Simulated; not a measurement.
# Zn4YbAs2, PBE: a self-consistent calculation at fixed positions

Program: an electronic-structure code (development build), plane waves with its own PAW datasets. The cell is a crystal's, with a point defect. It was generated, and needn't be a real material.

## Input

Lengths are in Å, energies in eV and positions fractional. Keys for the starting density, mixing and convergence are left out.

```yaml
crystal:
  lattice:
    - [4.268273, -0.037004, -0.012157]
    - [-2.166183, 3.633312, 0.008048]
    - [-2.167249, 1.227635, 7.820684]
  atoms:
    - { symbol: Zn, position: [0.462813, 0.612067, 0.311892] }
    - { symbol: Zn, position: [0.557607, 0.407334, 0.692786] }
    - { symbol: Zn, position: [0.152008, 0.88312, 0.452724] }
    - { symbol: Zn, position: [0.795179, 0.157017, 0.547533] }
    - { symbol: Yb, position: [0.95146, 0.906195, 0.997253] }
    - { symbol: As, position: [0.240915, 0.764094, 0.731387] }
    - { symbol: As, position: [0.714584, 0.242075, 0.264173] }
kpoints:
  mp_grid: { grid: [5, 5, 3], shift: [0.5, 0.5, 0.0] }
magnetization:
  spin_polarized: false
scf:
  occupations: { method: fermi_dirac, width: 0.0165 }
hamiltonian:
  pseudopotentials: { kind: paw }
  xc: pbe
basis:
  ecutwfc: 420
```

## Result

- Free energy: -36781.8761 eV per cell, -5254.5537 eV per atom (its zero depends on the PAW datasets)
- Energy extrapolated to zero smearing: -36781.8751 eV per cell
- Valence electrons: 102
- k-points at the start of the run: 38
- Spin: not polarised

Electrons near each atom are the smooth valence density's integral over a sphere (radii in Å: Zn 1.40, Yb 1.40, As 1.40). The spheres may overlap, only waves up to 11 Å⁻¹ are summed, and the values aren't ionic charges.

| Atom | Electrons |
|---|---|
| Zn 1 | 11.64 |
| Zn 2 | 11.63 |
| Zn 3 | 11.81 |
| Zn 4 | 11.78 |
| Yb 5 | 22.01 |
| As 6 | 14.48 |
| As 7 | 14.42 |

Long-wave Fourier components of the smooth valence density, as its integral over the cell times exp(-iG·r), in electrons:

| h k l | d, Å | Re | Im |
|---|---|---|---|
| 0 0 1 | 7.814 | -10.3 | 0.48 |
| 0 0 2 | 3.907 | -2.32 | 0.40 |
| 1 -1 -1 | 3.661 | 13.6 | -1.78 |
| 1 0 0 | 3.601 | 5.67 | 7.65 |
| 0 1 0 | 3.572 | 13.7 | 9.41 |
| 1 -1 0 | 3.526 | -0.88 | -10.7 |
| 1 0 -1 | 3.487 | 4.20 | 1.34 |
| 0 1 1 | 3.455 | 0.83 | 10.0 |
| 1 -1 -2 | 3.139 | 24.1 | -6.84 |
| 1 0 1 | 3.090 | 26.0 | 6.42 |
| 0 1 -1 | 3.075 | 15.3 | 10.4 |
| 1 -1 1 | 2.898 | 27.9 | -3.57 |
| 1 0 -2 | 2.885 | 26.9 | 4.24 |
| 0 1 2 | 2.864 | 20.4 | 8.87 |

This state isn't known to be the ground state.
